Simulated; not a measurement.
# LiAl2O6Br, PBE: a self-consistent calculation at fixed positions

Program: an electronic-structure code (development build), plane waves with its own PAW datasets. The cell is a known structure type with other elements put in, then strained and with its atoms displaced. It was generated, and needn't be a real material.

## Input

Lengths are in Å, energies in eV and positions fractional. Keys for the starting density, mixing and convergence are left out.

```yaml
crystal:
  lattice:
    - [5.391638, -0.001416, 0.033486]
    - [-2.697046, 4.417436, -0.041386]
    - [0.046989, -0.039931, 7.470593]
  atoms:
    - { symbol: Li, position: [0.99809, 0.0024, 0.001764] }
    - { symbol: Al, position: [0.335255, 0.663165, 0.983826] }
    - { symbol: Al, position: [0.66503, 0.334562, 0.997043] }
    - { symbol: O, position: [0.99383, 0.621669, 0.123589] }
    - { symbol: O, position: [0.36351, 0.361704, 0.124591] }
    - { symbol: O, position: [0.64224, 0.007355, 0.13163] }
    - { symbol: O, position: [0.369093, 0.008544, 0.870726] }
    - { symbol: O, position: [0.633058, 0.625602, 0.869727] }
    - { symbol: O, position: [0.998863, 0.372622, 0.873224] }
    - { symbol: Br, position: [0.989086, 0.997947, 0.505663] }
kpoints:
  mp_grid: { grid: [4, 4, 3], shift: [0.0, 0.0, 0.0] }
magnetization:
  spin_polarized: false
scf:
  occupations: { method: fermi_dirac }
  lower_state_search: "off"
hamiltonian:
  pseudopotentials: { kind: paw }
  xc: pbe
basis:
  ecutwfc: 420
```

## Result

- Free energy: -7462.4887 eV per cell, -746.2489 eV per atom (its zero depends on the PAW datasets)
- Energy extrapolated to zero smearing: -7462.2183 eV per cell
- Valence electrons: 52
- k-points at the start of the run: 26
- Spin: not polarised

Electrons near each atom are the smooth valence density's integral over a sphere (radii in Å: Li 1.40, Al 1.40, O 0.95, Br 1.40). The spheres may overlap, only waves up to 11 Å⁻¹ are summed, and the values aren't ionic charges.

| Atom | Electrons |
|---|---|
| Li 1 | 3.14 |
| Al 2 | 3.48 |
| Al 3 | 3.85 |
| O 4 | 5.49 |
| O 5 | 5.49 |
| O 6 | 5.48 |
| O 7 | 5.55 |
| O 8 | 5.54 |
| O 9 | 5.54 |
| Br 10 | 5.62 |

Long-wave Fourier components of the smooth valence density, as its integral over the cell times exp(-iG·r), in electrons:

| h k l | d, Å | Re | Im |
|---|---|---|---|
| 0 0 1 | 7.470 | 24.9 | 0.61 |
| 1 -1 0 | 4.603 | 1.90 | -0.14 |
| 1 0 0 | 4.601 | 2.13 | 0.78 |
| 0 1 0 | 4.417 | 1.39 | -0.95 |
| 1 -1 1 | 3.947 | -4.69 | -0.33 |
| 1 0 1 | 3.926 | -4.58 | -0.26 |
| 1 0 -1 | 3.909 | -5.22 | 0.07 |
| 1 -1 -1 | 3.890 | -5.77 | -0.79 |
| 0 1 -1 | 3.820 | -5.25 | -0.53 |
| 0 1 1 | 3.784 | -5.88 | -1.02 |
| 0 0 2 | 3.735 | 6.66 | -0.06 |
| 1 -1 2 | 2.924 | 4.73 | -0.27 |
| 1 0 2 | 2.907 | 4.86 | -0.70 |
| 1 0 -2 | 2.893 | 4.29 | 0.47 |

This state isn't known to be the ground state.
